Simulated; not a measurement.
# Mg4Te4, PBE: a self-consistent calculation at fixed positions

Program: an electronic-structure code (development build), plane waves with its own PAW datasets. The cell is strained, with displaced atoms. It was generated, and needn't be a real material.

## Input

Lengths are in Å, energies in eV and positions fractional. Keys for the starting density, mixing and convergence are left out.

```yaml
crystal:
  lattice:
    - [6.704311, 3.831983, 0.014769]
    - [-2.249398, 3.857319, 0.019204]
    - [2.22386, 3.878535, 7.261472]
  atoms:
    - { symbol: Mg, position: [0.157542, 0.5134, 0.990291] }
    - { symbol: Mg, position: [0.659313, 0.992567, 0.00091] }
    - { symbol: Mg, position: [0.086677, 0.758393, 0.50155] }
    - { symbol: Mg, position: [0.575989, 0.247187, 0.508641] }
    - { symbol: Te, position: [0.472817, 0.81261, 0.381065] }
    - { symbol: Te, position: [0.98379, 0.305852, 0.391939] }
    - { symbol: Te, position: [0.388385, 0.06377, 0.885318] }
    - { symbol: Te, position: [0.905207, 0.556589, 0.873222] }
kpoints:
  mp_grid: { grid: [3, 4, 3], shift: [0.0, 0.0, 0.5] }
magnetization:
  spin_polarized: false
scf:
  occupations: { method: fermi_dirac }
  lower_state_search: "off"
hamiltonian:
  pseudopotentials: { kind: paw }
  xc: pbe
basis:
  ecutwfc: 420
```

## Result

- Free energy: -35621.5332 eV per cell, -4452.6917 eV per atom (its zero depends on the PAW datasets)
- Energy extrapolated to zero smearing: -35621.5332 eV per cell
- Valence electrons: 104
- k-points at the start of the run: 19
- Spin: not polarised

Electrons near each atom are the smooth valence density's integral over a sphere (radii in Å: Mg 1.40, Te 1.40). The spheres may overlap, only waves up to 11 Å⁻¹ are summed, and the values aren't ionic charges.

| Atom | Electrons |
|---|---|
| Mg 1 | 9.03 |
| Mg 2 | 8.96 |
| Mg 3 | 9.10 |
| Mg 4 | 8.96 |
| Te 5 | 14.30 |
| Te 6 | 14.28 |
| Te 7 | 14.31 |
| Te 8 | 14.32 |

Long-wave Fourier components of the smooth valence density, as its integral over the cell times exp(-iG·r), in electrons:

| h k l | d, Å | Re | Im |
|---|---|---|---|
| 0 0 1 | 7.244 | -0.92 | 2.04 |
| 1 0 1 | 6.825 | -0.39 | 1.79 |
| 1 0 0 | 6.803 | 0.86 | -2.66 |
| 0 1 1 | 4.277 | 0.62 | -0.74 |
| 0 1 0 | 4.257 | 0.86 | 0.35 |
| 1 0 2 | 4.102 | 3.03 | 0.49 |
| 1 0 -1 | 4.088 | -0.20 | -1.57 |
| 1 -1 0 | 3.880 | -39.1 | -0.41 |
| 2 0 1 | 3.861 | -36.8 | 0.41 |
| 1 1 1 | 3.851 | -39.1 | 0.50 |
| 0 0 2 | 3.622 | 34.7 | 43.4 |
| 1 -1 -1 | 3.428 | -25.8 | -0.22 |
| 1 1 2 | 3.413 | 23.7 | -3.72 |
| 2 0 2 | 3.413 | -20.9 | 0.34 |

This state isn't known to be the ground state.
